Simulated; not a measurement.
# Ce2Pd2Si4, PBE: a self-consistent calculation at fixed positions

Program: an electronic-structure code (development build), plane waves with its own PAW datasets. The cell is a known structure type with other elements put in, then strained and with its atoms displaced. It was generated, and needn't be a real material.

## Input

Lengths are in Å, energies in eV and positions fractional. Keys for the starting density, mixing and convergence are left out.

```yaml
crystal:
  lattice:
    - [4.15045, -0.047989, -0.093616]
    - [2.168775, -8.55655, -0.091185]
    - [0.092525, -0.022499, -4.318843]
  atoms:
    - { symbol: Ce, position: [0.119868, 0.788376, 0.73238] }
    - { symbol: Ce, position: [0.872408, 0.230387, 0.256928] }
    - { symbol: Pd, position: [0.312367, 0.369181, 0.710515] }
    - { symbol: Pd, position: [0.635668, 0.637928, 0.277369] }
    - { symbol: Si, position: [0.769947, 0.537881, 0.782474] }
    - { symbol: Si, position: [0.251903, 0.513189, 0.239741] }
    - { symbol: Si, position: [0.497429, 0.086258, 0.774621] }
    - { symbol: Si, position: [0.496183, 0.910205, 0.24313] }
kpoints:
  mp_grid: { grid: [5, 2, 4], shift: [0.5, 0.5, 0.5] }
magnetization:
  spin_polarized: false
scf:
  occupations: { method: fermi_dirac }
  lower_state_search: "off"
hamiltonian:
  pseudopotentials: { kind: paw }
  xc: pbe
basis:
  ecutwfc: 420
```

## Result

- Free energy: -29645.2355 eV per cell, -3705.6544 eV per atom (its zero depends on the PAW datasets)
- Energy extrapolated to zero smearing: -29645.0438 eV per cell
- Valence electrons: 76
- k-points at the start of the run: 20
- Spin: not polarised

Electrons near each atom are the smooth valence density's integral over a sphere (radii in Å: Ce 1.40, Pd 1.40, Si 1.40). The spheres may overlap, only waves up to 11 Å⁻¹ are summed, and the values aren't ionic charges.

| Atom | Electrons |
|---|---|
| Ce 1 | 9.39 |
| Ce 2 | 9.29 |
| Pd 3 | 17.63 |
| Pd 4 | 17.97 |
| Si 5 | 3.74 |
| Si 6 | 3.85 |
| Si 7 | 3.29 |
| Si 8 | 3.38 |

Long-wave Fourier components of the smooth valence density, as its integral over the cell times exp(-iG·r), in electrons:

| h k l | d, Å | Re | Im |
|---|---|---|---|
| 0 1 0 | 8.531 | -19.6 | 1.44 |
| 0 0 1 | 4.316 | -6.14 | -0.28 |
| 0 2 0 | 4.265 | -10.8 | 0.49 |
| 1 1 0 | 4.050 | -0.58 | -1.47 |
| 1 0 0 | 4.009 | -8.56 | -2.30 |
| 0 1 1 | 3.866 | 12.5 | 0.77 |
| 0 1 -1 | 3.836 | -5.60 | -0.26 |
| 1 2 0 | 3.387 | 17.6 | 2.89 |
| 1 -1 0 | 3.316 | 16.0 | 4.05 |
| 0 2 1 | 3.048 | -22.2 | 0.00 |
| 1 1 1 | 3.022 | -25.3 | -4.31 |
| 0 2 -1 | 3.019 | 25.1 | -2.65 |
| 1 0 1 | 2.998 | 24.9 | 5.10 |
| 1 1 -1 | 2.889 | 25.5 | 2.45 |

This state isn't known to be the ground state.
